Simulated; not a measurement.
# Dy2Ge7Fe3, r2SCAN: a self-consistent calculation at fixed positions

Program: an electronic-structure code (development build), plane waves with its own PAW datasets. The cell is a stack of two films. It was generated, and needn't be a real material.

## Input

Lengths are in Å, energies in eV and positions fractional. Keys for the starting density, mixing and convergence are left out.

```yaml
crystal:
  lattice:
    - [4.002415, 0.078603, 0.029323]
    - [-0.077352, -3.857547, 0.022137]
    - [0.114266, -0.087659, 15.047513]
  atoms:
    - { symbol: Dy, position: [0.6332, 0.18578, 0.655893] }
    - { symbol: Dy, position: [0.640204, 0.679689, 0.413832] }
    - { symbol: Ge, position: [0.155643, 0.15288, 0.475712] }
    - { symbol: Ge, position: [0.161377, 0.676025, 0.596053] }
    - { symbol: Ge, position: [0.641788, 0.202602, 0.086913] }
    - { symbol: Ge, position: [0.168562, 0.685664, 0.241941] }
    - { symbol: Ge, position: [0.667998, 0.171661, 0.229871] }
    - { symbol: Ge, position: [0.127227, 0.673148, 0.081203] }
    - { symbol: Fe, position: [0.962238, 0.98044, 0.826051] }
    - { symbol: Fe, position: [0.932588, 0.509708, 0.928927] }
    - { symbol: Fe, position: [0.436396, 0.530916, 0.816748] }
    - { symbol: Ge, position: [0.432668, 0.001872, 0.934323] }
kpoints:
  mp_grid: { grid: [5, 5, 2], shift: [0.0, 0.5, 0.0] }
magnetization:
  spin_polarized: false
scf:
  occupations: { method: fermi_dirac, width: 0.017 }
  lower_state_search: standard
hamiltonian:
  pseudopotentials: { kind: paw }
  xc: r2scan
basis:
  ecutwfc: 500
```

## Result

- Free energy: -64799.5010 eV per cell, -5399.9584 eV per atom (its zero depends on the PAW datasets)
- Energy extrapolated to zero smearing: -64799.4786 eV per cell
- Valence electrons: 186
- k-points at the start of the run: 26
- Spin: not polarised

Electrons near each atom are the smooth valence density's integral over a sphere (radii in Å: Dy 1.40, Ge 1.40, Fe 1.40). The spheres may overlap, only waves up to 11 Å⁻¹ are summed, and the values aren't ionic charges.

| Atom | Electrons |
|---|---|
| Dy 1 | 17.82 |
| Dy 2 | 17.79 |
| Ge 3 | 13.06 |
| Ge 4 | 13.06 |
| Ge 5 | 13.19 |
| Ge 6 | 12.87 |
| Ge 7 | 13.10 |
| Ge 8 | 12.98 |
| Fe 9 | 15.57 |
| Fe 10 | 15.61 |
| Fe 11 | 15.51 |
| Ge 12 | 13.01 |

Long-wave Fourier components of the smooth valence density, as its integral over the cell times exp(-iG·r), in electrons:

| h k l | d, Å | Re | Im |
|---|---|---|---|
| 0 0 1 | 15.046 | 14.1 | 11.4 |
| 0 0 2 | 7.523 | 5.47 | 8.56 |
| 0 0 3 | 5.015 | -17.7 | 11.1 |
| 1 0 0 | 4.000 | -4.21 | 3.40 |
| 1 0 1 | 3.880 | 8.03 | 2.29 |
| 0 1 0 | 3.855 | -1.97 | 4.93 |
| 1 0 -1 | 3.851 | 2.90 | 1.86 |
| 0 0 4 | 3.761 | -18.0 | 8.55 |
| 0 1 1 | 3.745 | 4.50 | 0.89 |
| 0 1 -1 | 3.724 | -8.80 | -4.52 |
| 1 0 2 | 3.554 | 5.95 | -7.54 |
| 1 0 -2 | 3.509 | 11.9 | -9.48 |
| 0 1 2 | 3.448 | -19.3 | -1.03 |
| 0 1 -2 | 3.414 | 14.9 | 7.59 |

This state isn't known to be the ground state.
